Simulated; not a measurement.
# SnPd2Tb, r2SCAN: a self-consistent calculation at fixed positions

Program: an electronic-structure code (development build), plane waves with its own PAW datasets. The cell matches entry 1523488 of the Crystallography Open Database, at 1.018 times its volume per atom.

## Input

Lengths are in Å, energies in eV and positions fractional. Keys for the starting density, mixing and convergence are left out.

```yaml
crystal:
  lattice:
    - [0.0, 3.387738, 3.387738]
    - [3.387738, 0.0, 3.387738]
    - [3.387738, 3.387738, 0.0]
  atoms:
    - { symbol: Sn, position: [0.0, 0.0, 0.0] }
    - { symbol: Pd, position: [0.25, 0.25, 0.25], spin: 1.0 }
    - { symbol: Pd, position: [0.75, 0.75, 0.75], spin: 1.0 }
    - { symbol: Tb, position: [0.5, 0.5, 0.5], spin: 6.0 }
kpoints:
  mp_grid: { grid: [5, 5, 5], shift: [0.0, 0.0, 0.0] }
magnetization:
  spin_polarized: true
scf:
  occupations: { method: fermi_dirac }
hamiltonian:
  pseudopotentials: { kind: paw }
  xc: r2scan
basis:
  ecutwfc: 500
```

## Result

- Free energy: -29970.5095 eV per cell, -7492.6274 eV per atom (its zero depends on the PAW datasets)
- Energy extrapolated to zero smearing: -29970.4705 eV per cell
- Valence electrons: 69
- k-points at the start of the run: 63 (the crystal's symmetry wasn't imposed)
- Spin: collinear
- Total spin moment of the cell: about 6.2 μB

Electrons near each atom are the smooth valence density's integral over a sphere (radii in Å: Sn 1.40, Pd 1.40, Tb 1.40). The spheres may overlap, only waves up to 11 Å⁻¹ are summed, and the values aren't ionic charges. The spin moments are the program's own, from other spheres that don't overlap.

| Atom | Electrons | Spin moment, μB |
|---|---|---|
| Sn 1 | 12.30 | -0.01 |
| Pd 2 | 17.34 | 0.02 |
| Pd 3 | 17.34 | 0.02 |
| Tb 4 | 16.80 | 6.02 |

Long-wave Fourier components of the smooth valence density, as its integral over the cell times exp(-iG·r), in electrons:

| h k l | d, Å | Re | Im |
|---|---|---|---|
| 0 0 1 | 3.912 | -3.77 | 0.00 |
| 0 1 0 | 3.912 | -3.77 | 0.00 |
| 1 0 0 | 3.912 | -3.77 | 0.00 |
| 1 1 1 | 3.912 | -3.77 | 0.00 |
| 0 1 1 | 3.388 | -4.02 | 0.00 |
| 1 0 1 | 3.388 | -4.02 | 0.00 |
| 1 1 0 | 3.388 | -4.02 | 0.00 |
| 1 1 2 | 2.396 | 34.7 | 0.00 |
| 1 -1 0 | 2.396 | 34.7 | 0.00 |
| 0 1 -1 | 2.396 | 34.7 | 0.00 |
| 1 0 -1 | 2.396 | 34.7 | 0.00 |
| 1 2 1 | 2.396 | 34.7 | 0.00 |
| 2 1 1 | 2.396 | 34.7 | 0.00 |
| 0 1 2 | 2.043 | -2.46 | 0.00 |

This state isn't known to be the ground state. An open f shell has many self-consistent states, and a run often ends in a higher one.
